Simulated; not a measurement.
# HfGa3, r2SCAN: a self-consistent calculation at fixed positions

Program: an electronic-structure code (development build), plane waves with its own PAW datasets. The cell is strained, with displaced atoms. It was generated, and needn't be a real material.

## Input

Lengths are in Å, energies in eV and positions fractional. Keys for the starting density, mixing and convergence are left out.

```yaml
crystal:
  lattice:
    - [0.111436, 3.747361, 0.01477]
    - [3.814881, 0.111436, 0.086013]
    - [1.863072, 1.912211, -4.335877]
  atoms:
    - { symbol: Hf, position: [0.981637, 0.007351, 0.117383] }
    - { symbol: Ga, position: [0.42666, 0.48811, 0.012893] }
    - { symbol: Ga, position: [0.612069, 0.321219, 0.549425] }
    - { symbol: Ga, position: [0.283656, 0.697909, 0.511914] }
kpoints:
  mp_grid: { grid: [5, 5, 4], shift: [0.5, 0.5, 0.0] }
magnetization:
  spin_polarized: false
scf:
  occupations: { method: fermi_dirac }
  lower_state_search: "off"
hamiltonian:
  pseudopotentials: { kind: paw }
  xc: r2scan
basis:
  ecutwfc: 500
```

## Result

- Free energy: -27100.3763 eV per cell, -6775.0941 eV per atom (its zero depends on the PAW datasets)
- Energy extrapolated to zero smearing: -27100.3581 eV per cell
- Valence electrons: 65
- k-points at the start of the run: 51
- Spin: not polarised

Electrons near each atom are the smooth valence density's integral over a sphere (radii in Å: Hf 1.40, Ga 1.40). The spheres may overlap, only waves up to 11 Å⁻¹ are summed, and the values aren't ionic charges.

| Atom | Electrons |
|---|---|
| Hf 1 | 24.38 |
| Ga 2 | 12.59 |
| Ga 3 | 13.00 |
| Ga 4 | 13.05 |

Long-wave Fourier components of the smooth valence density, as its integral over the cell times exp(-iG·r), in electrons:

| h k l | d, Å | Re | Im |
|---|---|---|---|
| 0 0 1 | 4.383 | 5.39 | -11.1 |
| 0 1 0 | 3.551 | 1.87 | -1.18 |
| 1 0 0 | 3.449 | 0.57 | -5.44 |
| 0 1 1 | 3.436 | 12.8 | -15.7 |
| 1 0 1 | 3.435 | 14.2 | -13.6 |
| 1 1 1 | 2.751 | 3.31 | -7.68 |
| 1 -1 0 | 2.594 | 13.9 | 1.87 |
| 0 1 -1 | 2.370 | 7.49 | 8.50 |
| 1 1 0 | 2.369 | 36.0 | 9.13 |
| 1 0 -1 | 2.310 | 10.8 | 11.3 |
| 1 0 2 | 2.297 | -9.06 | -15.7 |
| 1 1 2 | 2.292 | 24.6 | -12.8 |
| 0 1 2 | 2.269 | -15.0 | -9.32 |
| 1 -1 1 | 2.259 | 28.9 | -3.18 |

This state isn't known to be the ground state.
